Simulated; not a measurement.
# Ag2AsKC4, r2SCAN: a self-consistent calculation at fixed positions

Program: an electronic-structure code (development build), plane waves with its own PAW datasets. The cell is a known structure type with other elements put in, at an estimated volume. It was generated, and needn't be a real material.

## Input

Lengths are in Å, energies in eV and positions fractional. Keys for the starting density, mixing and convergence are left out.

```yaml
crystal:
  lattice:
    - [-2.966206, 2.966206, 3.558261]
    - [2.966206, -2.966206, 3.558261]
    - [2.966206, 2.966206, -3.558261]
  atoms:
    - { symbol: Ag, position: [0.25, 0.75, 0.5] }
    - { symbol: Ag, position: [0.75, 0.25, 0.5] }
    - { symbol: As, position: [0.0, 0.0, 0.0] }
    - { symbol: K, position: [0.5, 0.5, 0.0] }
    - { symbol: C, position: [0.0315, 0.6965, 0.0] }
    - { symbol: C, position: [0.3035, 0.3035, 0.335] }
    - { symbol: C, position: [0.6965, 0.0315, 0.0] }
    - { symbol: C, position: [0.9685, 0.9685, 0.665] }
kpoints:
  mp_grid: { grid: [4, 4, 4], shift: [0.0, 0.0, 0.0] }
magnetization:
  spin_polarized: false
scf:
  occupations: { method: fermi_dirac }
  lower_state_search: "off"
hamiltonian:
  pseudopotentials: { kind: paw }
  xc: r2scan
basis:
  ecutwfc: 500
```

## Result

- Free energy: -22604.7509 eV per cell, -2825.5939 eV per atom (its zero depends on the PAW datasets)
- Energy extrapolated to zero smearing: -22604.6722 eV per cell
- Valence electrons: 78
- k-points at the start of the run: 13
- Spin: not polarised

Electrons near each atom are the smooth valence density's integral over a sphere (radii in Å: Ag 1.40, As 1.40, K 1.40, C 1.06). The spheres may overlap, only waves up to 11 Å⁻¹ are summed, and the values aren't ionic charges.

| Atom | Electrons |
|---|---|
| Ag 1 | 17.99 |
| Ag 2 | 17.99 |
| As 3 | 16.44 |
| K 4 | 7.91 |
| C 5 | 3.72 |
| C 6 | 3.72 |
| C 7 | 3.72 |
| C 8 | 3.72 |

Long-wave Fourier components of the smooth valence density, as its integral over the cell times exp(-iG·r), in electrons:

| h k l | d, Å | Re | Im |
|---|---|---|---|
| 0 1 0 | 4.557 | 9.62 | 0.00 |
| 0 1 -1 | 4.557 | 9.62 | 0.00 |
| 1 0 0 | 4.557 | 9.62 | 0.00 |
| 1 0 -1 | 4.557 | 9.62 | 0.00 |
| 1 -1 0 | 4.195 | -9.04 | 0.00 |
| 0 0 1 | 4.195 | -9.04 | 0.00 |
| 1 1 -1 | 3.558 | -12.9 | 0.00 |
| 1 -1 -1 | 2.966 | 35.1 | 0.00 |
| 1 -1 1 | 2.966 | 35.1 | 0.00 |
| 0 2 -1 | 2.713 | 36.9 | -6.15 |
| 1 1 0 | 2.713 | 36.9 | 6.15 |
| 1 1 -2 | 2.713 | 36.9 | 6.15 |
| 2 0 -1 | 2.713 | 36.9 | -6.15 |
| 0 1 1 | 2.486 | 3.42 | 4.03 |

This state isn't known to be the ground state.
